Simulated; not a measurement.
# B2O6Li2Cd2, r2SCAN: a self-consistent calculation at fixed positions

Program: an electronic-structure code (development build), plane waves with its own PAW datasets. The cell is disordered. It was generated, and needn't be a real material.

## Input

Lengths are in Å, energies in eV and positions fractional. Keys for the starting density, mixing and convergence are left out.

```yaml
crystal:
  lattice:
    - [4.487618, -0.411131, 1.250759]
    - [0.258043, 6.42106, 0.5125]
    - [-0.598283, 0.657913, 4.791434]
  atoms:
    - { symbol: B, position: [0.691975, 0.085383, 0.729201] }
    - { symbol: B, position: [0.949388, 0.917019, 0.043385] }
    - { symbol: O, position: [0.66513, 0.774985, 0.783398] }
    - { symbol: O, position: [0.342458, 0.479644, 0.335736] }
    - { symbol: O, position: [0.617271, 0.930619, 0.327471] }
    - { symbol: O, position: [0.371904, 0.951085, 0.014594] }
    - { symbol: Li, position: [0.631912, 0.299779, 0.071998] }
    - { symbol: Li, position: [0.863084, 0.438711, 0.488544] }
    - { symbol: Cd, position: [0.154848, 0.064343, 0.426216] }
    - { symbol: Cd, position: [0.125064, 0.579999, 0.914445] }
    - { symbol: O, position: [0.499677, 0.660895, 0.522555] }
    - { symbol: O, position: [0.332626, 0.253, 0.751244] }
kpoints:
  mp_grid: { grid: [4, 3, 4], shift: [0.0, 0.5, 0.5] }
magnetization:
  spin_polarized: false
scf:
  occupations: { method: fermi_dirac }
  lower_state_search: "off"
hamiltonian:
  pseudopotentials: { kind: paw }
  xc: r2scan
basis:
  ecutwfc: 500
```

## Result

- Free energy: -20650.1288 eV per cell, -1720.8441 eV per atom (its zero depends on the PAW datasets)
- Energy extrapolated to zero smearing: -20650.0411 eV per cell
- Valence electrons: 88
- k-points at the start of the run: 24
- Spin: not polarised

Electrons near each atom are the smooth valence density's integral over a sphere (radii in Å: B 1.15, O 0.95, Li 1.40, Cd 1.40). The spheres may overlap, only waves up to 11 Å⁻¹ are summed, and the values aren't ionic charges.

| Atom | Electrons |
|---|---|
| B 1 | 2.30 |
| B 2 | 2.21 |
| O 3 | 5.43 |
| O 4 | 5.44 |
| O 5 | 5.41 |
| O 6 | 5.44 |
| Li 7 | 2.68 |
| Li 8 | 2.67 |
| Cd 9 | 18.60 |
| Cd 10 | 18.60 |
| O 11 | 5.36 |
| O 12 | 5.43 |

Long-wave Fourier components of the smooth valence density, as its integral over the cell times exp(-iG·r), in electrons:

| h k l | d, Å | Re | Im |
|---|---|---|---|
| 0 1 0 | 6.296 | 4.40 | 6.19 |
| 0 0 1 | 4.718 | -3.09 | 2.91 |
| 1 0 0 | 4.627 | 1.13 | -24.3 |
| 0 1 1 | 4.234 | -19.7 | -1.96 |
| 1 -1 0 | 3.835 | 3.64 | 5.06 |
| 1 1 0 | 3.631 | -9.45 | -0.43 |
| 1 0 1 | 3.567 | 2.78 | 1.51 |
| 0 1 -1 | 3.440 | -8.11 | 20.0 |
| 1 1 1 | 3.272 | -17.0 | 14.6 |
| 0 2 0 | 3.148 | 18.1 | -14.8 |
| 1 0 -1 | 3.091 | 5.11 | -1.74 |
| 1 -1 -1 | 2.994 | -23.5 | 5.35 |
| 1 -1 1 | 2.958 | -26.6 | -5.34 |
| 0 2 1 | 2.922 | 3.17 | -10.6 |

This state isn't known to be the ground state.
